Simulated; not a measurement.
# Bi2Pt2Te2S3, HSE06: a self-consistent calculation at fixed positions

Program: an electronic-structure code (development build), plane waves with its own PAW datasets. The cell is a known structure type with other elements put in, then strained and with its atoms displaced. It was generated, and needn't be a real material.

## Input

Lengths are in Å, energies in eV and positions fractional. Keys for the starting density, mixing and convergence are left out.

```yaml
crystal:
  lattice:
    - [2.050179, 3.483126, 0.075001]
    - [-2.027291, 3.469911, 0.039719]
    - [0.140393, 0.263559, 15.787273]
  atoms:
    - { symbol: Bi, position: [0.976267, 0.062444, 0.195098] }
    - { symbol: Bi, position: [0.027709, 0.9367, 0.812955] }
    - { symbol: Pt, position: [0.318276, 0.371764, 0.599792] }
    - { symbol: Pt, position: [0.596262, 0.680311, 0.3953] }
    - { symbol: Te, position: [0.344179, 0.334457, 0.910794] }
    - { symbol: Te, position: [0.683751, 0.647319, 0.094672] }
    - { symbol: S, position: [0.300816, 0.321845, 0.300473] }
    - { symbol: S, position: [0.720199, 0.67312, 0.707802] }
    - { symbol: S, position: [0.065152, 0.954088, 0.510456] }
kpoints:
  mp_grid: { grid: [3, 3, 1], shift: [0, 0, 0] }
magnetization:
  spin_polarized: false
scf:
  occupations: { method: fermi_dirac }
hamiltonian:
  pseudopotentials: { kind: paw }
  xc: hse06
basis:
  ecutwfc: 420
```

## Result

The hybrid ran on the mesh above. Its free energy and density were then corrected to a 5×5×2 mesh, by adding the change that a PBE run showed between the two meshes.

- Free energy: -66523.6481 eV per cell, -7391.5165 eV per atom (its zero depends on the PAW datasets)
- Valence electrons: 116
- k-points at the start of the run: 5
- Spin: not polarised

Electrons near each atom are the smooth valence density's integral over a sphere (radii in Å: Bi 1.40, Pt 1.40, Te 1.40, S 1.32). The spheres may overlap, only waves up to 11 Å⁻¹ are summed, and the values aren't ionic charges.

| Atom | Electrons |
|---|---|
| Bi 1 | 12.86 |
| Bi 2 | 12.88 |
| Pt 3 | 16.61 |
| Pt 4 | 16.60 |
| Te 5 | 14.27 |
| Te 6 | 14.26 |
| S 7 | 5.22 |
| S 8 | 5.22 |
| S 9 | 5.04 |

Long-wave Fourier components of the smooth valence density, as its integral over the cell times exp(-iG·r), in electrons:

| h k l | d, Å | Re | Im |
|---|---|---|---|
| 0 0 1 | 15.779 | -0.71 | -0.68 |
| 0 0 2 | 7.889 | -2.18 | 0.66 |
| 0 0 3 | 5.260 | -12.0 | 2.59 |
| 0 0 4 | 3.945 | -29.4 | -1.72 |
| 1 0 0 | 3.526 | -6.25 | -4.71 |
| 0 1 0 | 3.507 | -8.63 | 2.53 |
| 1 1 0 | 3.475 | -0.40 | -0.71 |
| 1 0 1 | 3.465 | 25.2 | 8.11 |
| 0 1 1 | 3.425 | 14.5 | -4.07 |
| 0 1 -1 | 3.422 | -4.59 | -1.71 |
| 1 0 -1 | 3.418 | -9.97 | 2.41 |
| 1 1 1 | 3.417 | -22.0 | -0.13 |
| 1 1 -1 | 3.370 | 25.3 | 2.05 |
| 1 0 2 | 3.258 | -12.0 | -9.18 |

This state isn't known to be the ground state.
